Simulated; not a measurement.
# Sc2Al2O2C2, PBE: a self-consistent calculation at fixed positions

Program: an electronic-structure code (development build), plane waves with its own PAW datasets. The cell is strained, with displaced atoms. It was generated, and needn't be a real material.

## Input

Lengths are in Å, energies in eV and positions fractional. Keys for the starting density, mixing and convergence are left out.

```yaml
crystal:
  lattice:
    - [1.708127, 2.974481, -0.032775]
    - [-1.583928, 2.902775, -0.050082]
    - [0.011894, -2.106398, 10.257443]
  atoms:
    - { symbol: Sc, position: [0.997714, 0.986328, 0.996616] }
    - { symbol: Sc, position: [0.471261, 0.521455, 0.506983] }
    - { symbol: Al, position: [0.763057, 0.723591, 0.210313] }
    - { symbol: Al, position: [0.282881, 0.259148, 0.787175] }
    - { symbol: O, position: [0.207679, 0.213716, 0.606642] }
    - { symbol: O, position: [0.823535, 0.795284, 0.397791] }
    - { symbol: C, position: [0.644484, 0.616774, 0.857528] }
    - { symbol: C, position: [0.385862, 0.395252, 0.149218] }
kpoints:
  mp_grid: { grid: [6, 6, 2], shift: [0.5, 0.0, 0.5] }
magnetization:
  spin_polarized: false
scf:
  occupations: { method: gaussian, width: 0.0199 }
  lower_state_search: "off"
hamiltonian:
  pseudopotentials: { kind: paw }
  xc: pbe
basis:
  ecutwfc: 420
```

## Result

- Free energy: -6991.5344 eV per cell, -873.9418 eV per atom (its zero depends on the PAW datasets)
- Energy extrapolated to zero smearing: -6991.5344 eV per cell
- Valence electrons: 48
- k-points at the start of the run: 36
- Spin: not polarised

Electrons near each atom are the smooth valence density's integral over a sphere (radii in Å: Sc 1.40, Al 1.40, O 0.95, C 1.06). The spheres may overlap, only waves up to 11 Å⁻¹ are summed, and the values aren't ionic charges.

| Atom | Electrons |
|---|---|
| Sc 1 | 9.76 |
| Sc 2 | 9.73 |
| Al 3 | 2.90 |
| Al 4 | 2.98 |
| O 5 | 5.77 |
| O 6 | 5.72 |
| C 7 | 3.88 |
| C 8 | 3.88 |

Long-wave Fourier components of the smooth valence density, as its integral over the cell times exp(-iG·r), in electrons:

| h k l | d, Å | Re | Im |
|---|---|---|---|
| 0 0 1 | 10.226 | -3.23 | 0.68 |
| 0 0 2 | 5.113 | 15.4 | -0.42 |
| 0 0 3 | 3.409 | -2.51 | 1.48 |
| 1 1 -1 | 2.930 | -1.15 | 0.10 |
| 1 0 0 | 2.910 | -0.11 | -1.01 |
| 1 0 -1 | 2.875 | 4.50 | 2.02 |
| 1 1 0 | 2.868 | 4.50 | 1.84 |
| 0 1 0 | 2.801 | -1.36 | 1.37 |
| 0 1 -1 | 2.784 | 4.48 | -0.08 |
| 1 1 -2 | 2.768 | 10.8 | 1.17 |
| 1 0 1 | 2.728 | 10.1 | 1.16 |
| 1 0 -2 | 2.644 | 12.0 | -2.40 |
| 0 1 1 | 2.626 | 10.6 | -0.23 |
| 1 1 1 | 2.619 | 11.4 | -1.02 |

This state isn't known to be the ground state.
